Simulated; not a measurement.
# NiCs2F6, a composed functional: a self-consistent calculation at fixed positions

Program: an electronic-structure code (development build), plane waves with its own PAW datasets. The cell is a known structure type with other elements put in, at an estimated volume. It was generated, and needn't be a real material.

## Input

Lengths are in Å, energies in eV and positions fractional. Keys for the starting density, mixing and convergence are left out.

```yaml
crystal:
  lattice:
    - [3.000356, 5.196768, 0.0]
    - [-3.000356, 5.196768, 0.0]
    - [0.0, 0.0, 4.817109]
  atoms:
    - { symbol: Ni, position: [0.0, 0.0, 0.5] }
    - { symbol: Cs, position: [0.6667, 0.6666, 0.20338] }
    - { symbol: Cs, position: [0.3333, 0.3334, 0.79662] }
    - { symbol: F, position: [0.15652, 0.15648, 0.2798] }
    - { symbol: F, position: [0.687, 0.15652, 0.2798] }
    - { symbol: F, position: [0.15648, 0.687, 0.2798] }
    - { symbol: F, position: [0.313, 0.84352, 0.7202] }
    - { symbol: F, position: [0.84352, 0.84348, 0.7202] }
    - { symbol: F, position: [0.84348, 0.313, 0.7202] }
kpoints:
  mp_grid: { grid: [4, 4, 4], shift: [0.0, 0.0, 0.5] }
magnetization:
  spin_polarized: false
scf:
  occupations: { method: fermi_dirac }
  lower_state_search: "off"
hamiltonian:
  pseudopotentials: { kind: paw }
  xc: { exchange: { rpbe: 0.24, pbe: 0.76 }, correlation: pbe }
basis:
  ecutwfc: 420
```

## Result

- Free energy: -22042.3730 eV per cell, -2449.1526 eV per atom (its zero depends on the PAW datasets)
- Energy extrapolated to zero smearing: -22042.3666 eV per cell
- Valence electrons: 78
- k-points at the start of the run: 20
- Spin: not polarised

Electrons near each atom are the smooth valence density's integral over a sphere (radii in Å: Ni 1.38, Cs 1.40, F 0.96). The spheres may overlap, only waves up to 11 Å⁻¹ are summed, and the values aren't ionic charges.

| Atom | Electrons |
|---|---|
| Ni 1 | 17.97 |
| Cs 2 | 6.74 |
| Cs 3 | 6.74 |
| F 4 | 6.62 |
| F 5 | 6.62 |
| F 6 | 6.62 |
| F 7 | 6.62 |
| F 8 | 6.62 |
| F 9 | 6.62 |

Long-wave Fourier components of the smooth valence density, as the integral over the cell of the density times exp(-iG·r), in electrons:

| h k l | d, Å | Re | Im |
|---|---|---|---|
| 0 1 0 | 5.197 | 19.2 | 0.00 |
| 1 0 0 | 5.197 | 19.3 | 0.00 |
| 1 1 0 | 5.197 | 19.3 | 0.00 |
| 0 0 1 | 4.817 | -19.4 | 0.00 |
| 0 1 1 | 3.533 | -18.7 | 0.00 |
| 0 1 -1 | 3.533 | -14.9 | 0.00 |
| 1 0 1 | 3.533 | -18.7 | 0.00 |
| 1 0 -1 | 3.533 | -14.9 | 0.00 |
| 1 1 1 | 3.533 | -14.9 | 0.00 |
| 1 1 -1 | 3.533 | -18.7 | 0.00 |
| 1 -1 0 | 3.000 | 8.68 | -0.01 |
| 1 2 0 | 3.000 | 8.68 | -0.01 |
| 2 1 0 | 3.000 | 8.68 | 0.01 |
| 0 2 0 | 2.598 | -4.49 | 0.00 |

This state isn't known to be the ground state. Spin polarisation was switched off, and a magnetic state may lie much lower.
